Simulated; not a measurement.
# F6RuK2, a composed functional: a self-consistent calculation at fixed positions

Program: an electronic-structure code (development build), plane waves with its own PAW datasets. The cell is a known structure type with other elements put in, then strained and with its atoms displaced. It was generated, and needn't be a real material.

## Input

Lengths are in Å, energies in eV and positions fractional. Keys for the starting density, mixing and convergence are left out.

```yaml
crystal:
  lattice:
    - [5.904714, 0.026262, -0.044383]
    - [-2.929613, 5.085637, -0.066098]
    - [-0.035753, -0.082125, 4.781172]
  atoms:
    - { symbol: F, position: [0.121604, 0.862193, 0.200156] }
    - { symbol: F, position: [0.155149, 0.324378, 0.268315] }
    - { symbol: F, position: [0.693005, 0.837736, 0.253693] }
    - { symbol: F, position: [0.848559, 0.152801, 0.733544] }
    - { symbol: F, position: [0.282806, 0.182305, 0.726253] }
    - { symbol: F, position: [0.81042, 0.688123, 0.76907] }
    - { symbol: Ru, position: [0.001187, 0.999888, 0.979359] }
    - { symbol: K, position: [0.324362, 0.662068, 0.741493] }
    - { symbol: K, position: [0.706961, 0.331638, 0.297383] }
kpoints:
  mp_grid: { grid: [4, 4, 4], shift: [0.5, 0.5, 0.0] }
magnetization:
  spin_polarized: false
scf:
  occupations: { method: methfessel_paxton, width: 0.0324 }
  lower_state_search: "off"
hamiltonian:
  pseudopotentials: { kind: paw }
  xc: { exchange: { rpbe: 0.14, b88: 0.86 }, correlation: lyp }
basis:
  ecutwfc: 420
```

## Result

- Free energy: -13846.3103 eV per cell, -1538.4789 eV per atom (its zero depends on the PAW datasets)
- Energy extrapolated to zero smearing: -13846.3104 eV per cell
- Valence electrons: 76
- k-points at the start of the run: 32
- Spin: not polarised

Electrons near each atom are the smooth valence density's integral over a sphere (radii in Å: F 0.96, Ru 1.40, K 1.40). The spheres may overlap, only waves up to 11 Å⁻¹ are summed, and the values aren't ionic charges.

| Atom | Electrons |
|---|---|
| F 1 | 6.85 |
| F 2 | 6.66 |
| F 3 | 6.66 |
| F 4 | 6.70 |
| F 5 | 6.69 |
| F 6 | 6.73 |
| Ru 7 | 16.16 |
| K 8 | 7.81 |
| K 9 | 7.81 |

Long-wave Fourier components of the smooth valence density, as its integral over the cell times exp(-iG·r), in electrons:

| h k l | d, Å | Re | Im |
|---|---|---|---|
| 1 0 0 | 5.128 | 18.7 | 1.65 |
| 0 1 0 | 5.096 | 14.3 | -0.77 |
| 1 -1 0 | 5.090 | 18.8 | 3.20 |
| 0 0 1 | 4.779 | 10.2 | 2.08 |
| 1 0 -1 | 3.550 | 9.41 | -0.65 |
| 0 1 -1 | 3.547 | 12.9 | 4.46 |
| 1 -1 1 | 3.492 | 8.90 | 0.81 |
| 1 -1 -1 | 3.476 | 13.6 | -5.19 |
| 1 0 1 | 3.445 | 14.6 | -1.81 |
| 0 1 1 | 3.428 | 10.8 | 5.55 |
| 1 1 0 | 2.956 | 8.40 | -1.23 |
| 2 -1 0 | 2.952 | 10.4 | -3.70 |
| 1 -2 0 | 2.934 | 9.11 | -3.15 |
| 2 0 0 | 2.564 | -13.4 | -1.62 |

This state isn't known to be the ground state.
